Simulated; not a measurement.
# In2Se4Tl2, r2SCANh: a self-consistent calculation at fixed positions

Program: an electronic-structure code (development build), plane waves with its own PAW datasets. The cell matches entry 1537727 of the Crystallography Open Database, at 0.986 times its volume per atom.

## Input

Lengths are in Å, energies in eV and positions fractional. Keys for the starting density, mixing and convergence are left out.

```yaml
crystal:
  lattice:
    - [-4.0129, 4.0129, 3.400316]
    - [4.0129, -4.0129, 3.400316]
    - [4.0129, 4.0129, -3.400316]
  atoms:
    - { symbol: In, position: [0.75, 0.25, 0.5] }
    - { symbol: In, position: [0.25, 0.75, 0.5] }
    - { symbol: Se, position: [0.674, 0.174, 0.848] }
    - { symbol: Se, position: [0.174, 0.326, 0.5] }
    - { symbol: Se, position: [0.326, 0.826, 0.152] }
    - { symbol: Se, position: [0.826, 0.674, 0.5] }
    - { symbol: Tl, position: [0.25, 0.25, 0.0] }
    - { symbol: Tl, position: [0.75, 0.75, 0.0] }
kpoints:
  mp_grid: { grid: [2, 2, 2], shift: [0, 0, 0] }
magnetization:
  spin_polarized: false
scf:
  occupations: { method: gaussian, width: 0.0177 }
hamiltonian:
  pseudopotentials: { kind: paw }
  xc: r2scanh
basis:
  ecutwfc: 500
```

## Result

The hybrid ran on the mesh above. Its free energy and density were then corrected to a 4×4×3 mesh, by adding the change that an r2SCAN run showed between the two meshes.

- Free energy: -56055.2919 eV per cell, -7006.9115 eV per atom (its zero depends on the PAW datasets)
- Valence electrons: 116
- k-points at the start of the run: 4
- Spin: not polarised

Electrons near each atom are the smooth valence density's integral over a sphere (radii in Å: In 1.40, Se 1.40, Tl 1.40). The spheres may overlap, only waves up to 11 Å⁻¹ are summed, and the values aren't ionic charges.

| Atom | Electrons |
|---|---|
| In 1 | 11.45 |
| In 2 | 11.45 |
| Se 3 | 15.04 |
| Se 4 | 15.04 |
| Se 5 | 15.04 |
| Se 6 | 15.04 |
| Tl 7 | 11.14 |
| Tl 8 | 11.14 |

Long-wave Fourier components of the smooth valence density, as its integral over the cell times exp(-iG·r), in electrons:

| h k l | d, Å | Re | Im |
|---|---|---|---|
| 0 0 1 | 5.675 | -12.4 | 0.00 |
| 1 -1 0 | 5.675 | -12.4 | 0.00 |
| 1 -1 1 | 4.013 | 6.76 | 0.00 |
| 1 -1 -1 | 4.013 | 6.76 | 0.00 |
| 1 1 -1 | 3.400 | 15.2 | 0.00 |
| 0 1 1 | 3.174 | 32.9 | 0.00 |
| 0 1 -2 | 3.174 | -32.9 | 0.00 |
| 1 0 1 | 3.174 | -32.9 | 0.00 |
| 1 0 -2 | 3.174 | 32.9 | 0.00 |
| 1 -2 0 | 3.174 | -32.9 | 0.00 |
| 1 -2 1 | 3.174 | 32.9 | 0.00 |
| 2 -1 0 | 3.174 | 32.9 | 0.00 |
| 2 -1 -1 | 3.174 | -32.9 | 0.00 |
| 0 2 -1 | 2.917 | -7.85 | 0.00 |

This state isn't known to be the ground state.
